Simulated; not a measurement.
# CuO2Ca2Br2, PBE: a self-consistent calculation at fixed positions

Program: an electronic-structure code (development build), plane waves with its own PAW datasets. The cell matches entry 2002175 of the Crystallography Open Database, at 1.034 times its volume per atom.

## Input

Lengths are in Å, energies in eV and positions fractional. Keys for the starting density, mixing and convergence are left out.

```yaml
crystal:
  lattice:
    - [0.0, 3.918451, 0.0]
    - [3.918451, 0.0, 0.0]
    - [1.959226, 1.959226, -8.728792]
  atoms:
    - { symbol: Cu, position: [0.0, 0.0, 0.0] }
    - { symbol: O, position: [0.5, 0.0, 0.0] }
    - { symbol: O, position: [0.0, 0.5, 0.0] }
    - { symbol: Ca, position: [0.4097, 0.4097, 0.1806] }
    - { symbol: Ca, position: [0.5903, 0.5903, 0.8194] }
    - { symbol: Br, position: [0.1707, 0.1707, 0.6586] }
    - { symbol: Br, position: [0.8293, 0.8293, 0.3414] }
kpoints:
  mp_grid: { grid: [5, 5, 2], shift: [0.0, 0.0, 0.5] }
magnetization:
  spin_polarized: false
scf:
  occupations: { method: fermi_dirac }
  lower_state_search: "off"
hamiltonian:
  pseudopotentials: { kind: paw }
  xc: pbe
basis:
  ecutwfc: 420
```

## Result

- Free energy: -16968.4829 eV per cell, -2424.0690 eV per atom (its zero depends on the PAW datasets)
- Energy extrapolated to zero smearing: -16968.4727 eV per cell
- Valence electrons: 65
- k-points at the start of the run: 15
- Spin: not polarised

Electrons near each atom are the smooth valence density's integral over a sphere (radii in Å: Cu 1.40, O 0.95, Ca 1.40, Br 1.40). The spheres may overlap, only waves up to 11 Å⁻¹ are summed, and the values aren't ionic charges.

| Atom | Electrons |
|---|---|
| Cu 1 | 19.06 |
| O 2 | 5.66 |
| O 3 | 5.66 |
| Ca 4 | 8.44 |
| Ca 5 | 8.44 |
| Br 6 | 6.10 |
| Br 7 | 6.10 |

Long-wave Fourier components of the smooth valence density, as its integral over the cell times exp(-iG·r), in electrons:

| h k l | d, Å | Re | Im |
|---|---|---|---|
| 0 0 1 | 8.729 | 30.7 | 0.00 |
| 0 0 2 | 4.364 | 14.1 | 0.00 |
| 0 1 0 | 3.823 | 8.55 | 0.00 |
| 0 1 1 | 3.823 | 8.55 | 0.00 |
| 1 0 0 | 3.823 | 8.55 | 0.00 |
| 1 0 1 | 3.823 | 8.55 | 0.00 |
| 0 1 2 | 3.250 | 9.80 | 0.00 |
| 0 1 -1 | 3.250 | 9.80 | 0.00 |
| 1 0 2 | 3.250 | 9.80 | 0.00 |
| 1 0 -1 | 3.250 | 9.80 | 0.00 |
| 0 0 3 | 2.910 | 17.7 | 0.00 |
| 1 1 1 | 2.771 | 20.7 | 0.00 |
| 1 -1 0 | 2.771 | 20.7 | 0.00 |
| 1 1 0 | 2.641 | 7.33 | 0.00 |

This state isn't known to be the ground state.
